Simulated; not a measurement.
# RhGa2Li, PBE: a self-consistent calculation at fixed positions

Program: an electronic-structure code (development build), plane waves with its own PAW datasets. The cell is strained, with displaced atoms. It was generated, and needn't be a real material.

## Input

Lengths are in Å, energies in eV and positions fractional. Keys for the starting density, mixing and convergence are left out.

```yaml
crystal:
  lattice:
    - [-0.020802, 3.02045, 2.967911]
    - [2.846106, 0.010412, 2.936697]
    - [2.897076, 3.040206, -0.040559]
  atoms:
    - { symbol: Rh, position: [0.985592, 0.017924, 0.02853] }
    - { symbol: Ga, position: [0.20127, 0.265067, 0.266777] }
    - { symbol: Ga, position: [0.818204, 0.721612, 0.720486] }
    - { symbol: Li, position: [0.546718, 0.551163, 0.426005] }
kpoints:
  mp_grid: { grid: [5, 5, 5], shift: [0.0, 0.0, 0.0] }
magnetization:
  spin_polarized: false
scf:
  occupations: { method: fermi_dirac }
  lower_state_search: "off"
hamiltonian:
  pseudopotentials: { kind: paw }
  xc: pbe
basis:
  ecutwfc: 420
```

## Result

- Free energy: -14175.0080 eV per cell, -3543.7520 eV per atom (its zero depends on the PAW datasets)
- Energy extrapolated to zero smearing: -14174.9829 eV per cell
- Valence electrons: 46
- k-points at the start of the run: 63
- Spin: not polarised

Electrons near each atom are the smooth valence density's integral over a sphere (radii in Å: Rh 1.40, Ga 1.40, Li 1.40). The spheres may overlap, only waves up to 11 Å⁻¹ are summed, and the values aren't ionic charges.

| Atom | Electrons |
|---|---|
| Rh 1 | 16.64 |
| Ga 2 | 12.42 |
| Ga 3 | 12.43 |
| Li 4 | 3.38 |

Long-wave Fourier components of the smooth valence density, as its integral over the cell times exp(-iG·r), in electrons:

| h k l | d, Å | Re | Im |
|---|---|---|---|
| 0 0 1 | 3.459 | 7.13 | -3.23 |
| 1 0 0 | 3.429 | 16.9 | 1.28 |
| 1 1 1 | 3.395 | 7.93 | -2.12 |
| 0 1 0 | 3.379 | 7.17 | -0.80 |
| 1 0 1 | 3.025 | -5.12 | -0.26 |
| 1 1 0 | 2.972 | -5.39 | -1.01 |
| 0 1 1 | 2.881 | -5.24 | -4.14 |
| 0 1 -1 | 2.123 | 22.7 | -0.57 |
| 2 1 1 | 2.117 | 21.5 | -1.99 |
| 1 1 2 | 2.097 | 22.3 | -1.29 |
| 1 0 -1 | 2.095 | 20.4 | -0.41 |
| 1 -1 0 | 2.076 | 20.7 | 0.15 |
| 1 2 1 | 2.044 | 21.8 | -1.90 |
| 1 0 2 | 1.824 | 3.36 | -2.35 |

This state isn't known to be the ground state.
